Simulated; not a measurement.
# Ag2O2S2La2, a composed functional: a self-consistent calculation at fixed positions

Program: an electronic-structure code (development build), plane waves with its own PAW datasets. The cell is strained, with displaced atoms. It was generated, and needn't be a real material.

## Input

Lengths are in Å, energies in eV and positions fractional. Keys for the starting density, mixing and convergence are left out.

```yaml
crystal:
  lattice:
    - [4.098418, 0.003638, -0.005883]
    - [0.003638, 4.021933, 0.032458]
    - [-0.01313, 0.072442, 9.20733]
  atoms:
    - { symbol: Ag, position: [0.755788, 0.265692, 0.512874] }
    - { symbol: Ag, position: [0.264825, 0.738509, 0.484038] }
    - { symbol: O, position: [0.834827, 0.269738, 0.013297] }
    - { symbol: O, position: [0.318606, 0.732113, 0.000728] }
    - { symbol: S, position: [0.255613, 0.243254, 0.718897] }
    - { symbol: S, position: [0.750021, 0.782139, 0.301689] }
    - { symbol: La, position: [0.233749, 0.23424, 0.1521] }
    - { symbol: La, position: [0.760917, 0.730478, 0.865032] }
kpoints:
  mp_grid: { grid: [3, 3, 1], shift: [0, 0, 0] }
magnetization:
  spin_polarized: false
scf:
  occupations: { method: methfessel_paxton, width: 0.0133 }
hamiltonian:
  pseudopotentials: { kind: paw }
  xc:
    exchange: pbe
    correlation: pbe
    exx: { coeff: 0.15, omega: 0.18 }
basis:
  ecutwfc: 420
```

## Result

The hybrid ran on the mesh above. Its free energy and density were then corrected to a 5×5×2 mesh, by adding the change that a PBE run showed between the two meshes.

- Free energy: -30640.3142 eV per cell, -3830.0393 eV per atom (its zero depends on the PAW datasets)
- Valence electrons: 84
- k-points at the start of the run: 5
- Spin: not polarised

Electrons near each atom are the smooth valence density's integral over a sphere (radii in Å: Ag 1.40, O 0.95, S 1.32, La 1.40). The spheres may overlap, only waves up to 11 Å⁻¹ are summed, and the values aren't ionic charges.

| Atom | Electrons |
|---|---|
| Ag 1 | 18.00 |
| Ag 2 | 18.02 |
| O 3 | 5.76 |
| O 4 | 5.71 |
| S 5 | 5.25 |
| S 6 | 5.32 |
| La 7 | 8.33 |
| La 8 | 8.25 |

Long-wave Fourier components of the smooth valence density, as its integral over the cell times exp(-iG·r), in electrons:

| h k l | d, Å | Re | Im |
|---|---|---|---|
| 0 0 1 | 9.206 | -15.1 | -1.31 |
| 0 0 2 | 4.603 | 31.3 | 0.93 |
| 1 0 0 | 4.098 | 0.52 | -0.23 |
| 0 1 0 | 4.021 | -2.99 | -0.07 |
| 1 0 -1 | 3.748 | 5.72 | -0.01 |
| 1 0 1 | 3.740 | -1.98 | -0.65 |
| 0 1 1 | 3.707 | 1.36 | -1.37 |
| 0 1 -1 | 3.664 | 0.32 | 1.49 |
| 0 0 3 | 3.069 | -19.3 | -1.49 |
| 1 0 -2 | 3.065 | 5.10 | 1.83 |
| 1 0 2 | 3.057 | -5.89 | 0.33 |
| 0 1 2 | 3.053 | -19.9 | 0.79 |
| 0 1 -2 | 3.005 | 11.8 | 1.71 |
| 1 1 0 | 2.873 | 20.0 | -6.50 |

This state isn't known to be the ground state.
